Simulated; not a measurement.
# Co2As2Na2, PBEsol with spin-orbit coupling: a self-consistent calculation at fixed positions

Program: an electronic-structure code (development build), plane waves with its own PAW datasets. The cell is a known structure type with other elements put in, at an estimated volume. It was generated, and needn't be a real material.

## Input

Lengths are in Å, energies in eV and positions fractional. Keys for the starting density, mixing and convergence are left out.

```yaml
crystal:
  lattice:
    - [1.87853, 3.253708, 0.0]
    - [-1.87853, 3.253708, 0.0]
    - [0.0, 0.0, 11.010106]
  atoms:
    - { symbol: Co, position: [0.0, 0.0, 0.35787], spin: 3, spin_axis: [0.0, 0.0, 1.0] }
    - { symbol: Co, position: [0.0, 0.0, 0.85787], spin: 3, spin_axis: [0.0, 0.0, 1.0] }
    - { symbol: As, position: [0.33333, 0.33334, 0.4737] }
    - { symbol: As, position: [0.66667, 0.66666, 0.9737] }
    - { symbol: Na, position: [0.66667, 0.66666, 0.6437] }
    - { symbol: Na, position: [0.33333, 0.33334, 0.1437] }
kpoints:
  mp_grid: { grid: [6, 6, 2], shift: [0.0, 0.0, 0.0] }
magnetization:
  noncollinear: true
  spin_orbit: true
scf:
  occupations: { method: fermi_dirac, width: 0.0244 }
hamiltonian:
  pseudopotentials: { kind: paw_fr }
  xc: pbesol
basis:
  ecutwfc: 420
```

## Result

- Free energy: -22761.8721 eV per cell, -3793.6454 eV per atom (its zero depends on the PAW datasets)
- Energy extrapolated to zero smearing: -22761.8674 eV per cell
- Valence electrons: 82
- k-points at the start of the run: 14
- Spin: spinor wavefunctions
- Total spin moment of the cell: about (0.0, 0.0, 1.1) μB

Electrons near each atom are the smooth valence density's integral over a sphere (radii in Å: Co 1.39, As 1.40, Na 1.40). The spheres may overlap, only waves up to 11 Å⁻¹ are summed, and the values aren't ionic charges. The spin moments are the program's own, under a smooth weight round each atom that overlaps its neighbours', so an atom can show some of a neighbour's spin and they needn't add up to the total.

| Atom | Electrons | Spin moment (x, y, z), μB |
|---|---|---|
| Co 1 | 16.29 | 0.00, 0.00, 0.52 |
| Co 2 | 16.29 | 0.00, 0.00, 0.52 |
| As 3 | 13.98 | 0.00, 0.00, -0.01 |
| As 4 | 13.98 | 0.00, 0.00, -0.01 |
| Na 5 | 8.33 | 0.00, 0.00, 0.00 |
| Na 6 | 8.33 | 0.00, 0.00, 0.00 |

Long-wave Fourier components of the smooth valence density, as its integral over the cell times exp(-iG·r), in electrons:

| h k l | d, Å | Re | Im |
|---|---|---|---|
| 0 0 2 | 5.505 | 14.6 | 23.2 |
| 1 0 0 | 3.254 | 8.69 | 0.00 |
| 0 1 0 | 3.254 | 8.69 | 0.00 |
| 1 1 0 | 3.254 | 8.69 | 0.00 |
| 0 1 1 | 3.120 | -12.1 | 10.3 |
| 0 1 -1 | 3.120 | 12.1 | 10.3 |
| 1 0 1 | 3.120 | -12.1 | 10.3 |
| 1 0 -1 | 3.120 | 12.1 | 10.3 |
| 1 1 1 | 3.120 | 12.1 | -10.3 |
| 1 1 -1 | 3.120 | -12.1 | -10.3 |
| 1 0 2 | 2.801 | -12.6 | 26.9 |
| 1 0 -2 | 2.801 | -12.6 | -26.9 |
| 0 1 2 | 2.801 | -12.6 | 26.9 |
| 0 1 -2 | 2.801 | -12.6 | -26.9 |

This state isn't known to be the ground state.
